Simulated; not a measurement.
# Ba2Pd6Pt, a composed functional: a self-consistent calculation at fixed positions

Program: an electronic-structure code (development build), plane waves with its own PAW datasets. The cell is a known structure type with other elements put in, then strained and with its atoms displaced. It was generated, and needn't be a real material.

## Input

Lengths are in Å, energies in eV and positions fractional. Keys for the starting density, mixing and convergence are left out.

```yaml
crystal:
  lattice:
    - [-0.220789, 4.478961, 4.618051]
    - [4.251385, 0.119773, 4.277488]
    - [4.385204, 4.272218, -0.014046]
  atoms:
    - { symbol: Ba, position: [0.230618, 0.286757, 0.234386] }
    - { symbol: Ba, position: [0.722423, 0.774272, 0.730116] }
    - { symbol: Pd, position: [0.273665, 0.193297, 0.747173] }
    - { symbol: Pd, position: [0.767582, 0.740984, 0.248919] }
    - { symbol: Pd, position: [0.784095, 0.263752, 0.204249] }
    - { symbol: Pd, position: [0.236933, 0.73615, 0.773059] }
    - { symbol: Pd, position: [0.254669, 0.765211, 0.23741] }
    - { symbol: Pd, position: [0.720438, 0.241282, 0.70813] }
    - { symbol: Pt, position: [0.004382, 0.009728, 0.989401] }
kpoints:
  mp_grid: { grid: [4, 4, 4], shift: [0.5, 0.0, 0.0] }
magnetization:
  spin_polarized: false
scf:
  occupations: { method: cold, width: 0.0477 }
  lower_state_search: "off"
hamiltonian:
  pseudopotentials: { kind: paw }
  xc:
    exchange: { pbe: { weight: 1.0, kappa: 0.915, mu: 0.2357 } }
    correlation: lyp
basis:
  ecutwfc: 420
```

## Result

- Free energy: -66358.7842 eV per cell, -7373.1982 eV per atom (its zero depends on the PAW datasets)
- Energy extrapolated to zero smearing: -66358.7841 eV per cell
- Valence electrons: 146
- k-points at the start of the run: 32
- Spin: not polarised

Electrons near each atom are the smooth valence density's integral over a sphere (radii in Å: Ba 1.40, Pd 1.40, Pt 1.40). The spheres may overlap, only waves up to 11 Å⁻¹ are summed, and the values aren't ionic charges.

| Atom | Electrons |
|---|---|
| Ba 1 | 7.60 |
| Ba 2 | 7.62 |
| Pd 3 | 18.00 |
| Pd 4 | 17.60 |
| Pd 5 | 17.93 |
| Pd 6 | 17.74 |
| Pd 7 | 17.73 |
| Pd 8 | 17.41 |
| Pt 9 | 19.03 |

Long-wave Fourier components of the smooth valence density, as its integral over the cell times exp(-iG·r), in electrons:

| h k l | d, Å | Re | Im |
|---|---|---|---|
| 1 0 0 | 5.371 | 15.5 | -0.93 |
| 0 0 1 | 5.043 | 18.2 | 0.96 |
| 1 1 1 | 5.032 | 11.3 | -1.74 |
| 0 1 0 | 4.850 | 18.1 | 0.09 |
| 1 1 0 | 4.435 | 30.5 | -3.15 |
| 0 1 1 | 4.418 | 30.2 | 9.55 |
| 1 0 1 | 4.306 | 32.9 | -12.6 |
| 1 0 -1 | 3.261 | -3.32 | 3.60 |
| 2 1 1 | 3.209 | -2.98 | -6.31 |
| 1 -1 0 | 3.108 | -7.42 | -5.77 |
| 1 1 2 | 3.060 | -2.26 | -6.31 |
| 1 2 1 | 3.014 | -5.67 | -3.90 |
| 0 1 -1 | 2.982 | -6.16 | -4.99 |
| 2 1 0 | 2.790 | 10.1 | -2.90 |

This state isn't known to be the ground state.
